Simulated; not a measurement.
# F6CdSn, RPBE: a self-consistent calculation at fixed positions

Program: an electronic-structure code (development build), plane waves with its own PAW datasets. The cell matches entry 1537438 of the Crystallography Open Database, at 0.990 times its volume per atom.

## Input

Lengths are in Å, energies in eV and positions fractional. Keys for the starting density, mixing and convergence are left out.

```yaml
crystal:
  lattice:
    - [2.67606651, 1.54503223, 4.8072819]
    - [-2.67606651, 1.54503223, 4.8072819]
    - [0.0, -3.0900545, 4.8072819]
  atoms:
    - { symbol: F, position: [0.421, 0.809, 0.019] }
    - { symbol: F, position: [0.019, 0.421, 0.809] }
    - { symbol: F, position: [0.809, 0.019, 0.421] }
    - { symbol: F, position: [0.579, 0.191, 0.981] }
    - { symbol: F, position: [0.981, 0.579, 0.191] }
    - { symbol: F, position: [0.191, 0.981, 0.579] }
    - { symbol: Cd, position: [0.5, 0.5, 0.5] }
    - { symbol: Sn, position: [0.0, 0.0, 0.0] }
kpoints:
  mp_grid: { grid: [4, 4, 4], shift: [0.0, 0.0, 0.0] }
magnetization:
  spin_polarized: false
scf:
  occupations: { method: fermi_dirac }
  lower_state_search: "off"
hamiltonian:
  pseudopotentials: { kind: paw }
  xc: rpbe
basis:
  ecutwfc: 420
```

## Result

- Free energy: -19159.7611 eV per cell, -2394.9701 eV per atom (its zero depends on the PAW datasets)
- Energy extrapolated to zero smearing: -19159.7611 eV per cell
- Valence electrons: 76
- k-points at the start of the run: 14
- Spin: not polarised

Electrons near each atom are the smooth valence density's integral over a sphere (radii in Å: F 0.96, Cd 1.40, Sn 1.40). The spheres may overlap, only waves up to 11 Å⁻¹ are summed, and the values aren't ionic charges.

| Atom | Electrons |
|---|---|
| F 1 | 6.68 |
| F 2 | 6.68 |
| F 3 | 6.68 |
| F 4 | 6.68 |
| F 5 | 6.68 |
| F 6 | 6.68 |
| Cd 7 | 18.26 |
| Sn 8 | 12.45 |

Long-wave Fourier components of the smooth valence density, as its integral over the cell times exp(-iG·r), in electrons:

| h k l | d, Å | Re | Im |
|---|---|---|---|
| 1 1 1 | 4.807 | -5.72 | 0.00 |
| 0 0 1 | 4.413 | 0.12 | 0.00 |
| 0 1 0 | 4.413 | 0.12 | 0.00 |
| 1 0 0 | 4.413 | 0.12 | 0.00 |
| 1 1 0 | 3.899 | 20.7 | 0.00 |
| 0 1 1 | 3.899 | 20.7 | 0.00 |
| 1 0 1 | 3.899 | 20.7 | 0.00 |
| 1 2 1 | 2.846 | 24.2 | 0.00 |
| 2 1 1 | 2.846 | 24.2 | 0.00 |
| 1 1 2 | 2.846 | 24.2 | 0.00 |
| 0 1 -1 | 2.676 | 6.08 | 0.00 |
| 1 0 -1 | 2.676 | 6.08 | 0.00 |
| 1 -1 0 | 2.676 | 6.08 | 0.00 |
| 2 2 1 | 2.449 | -9.55 | 0.00 |

This state isn't known to be the ground state.
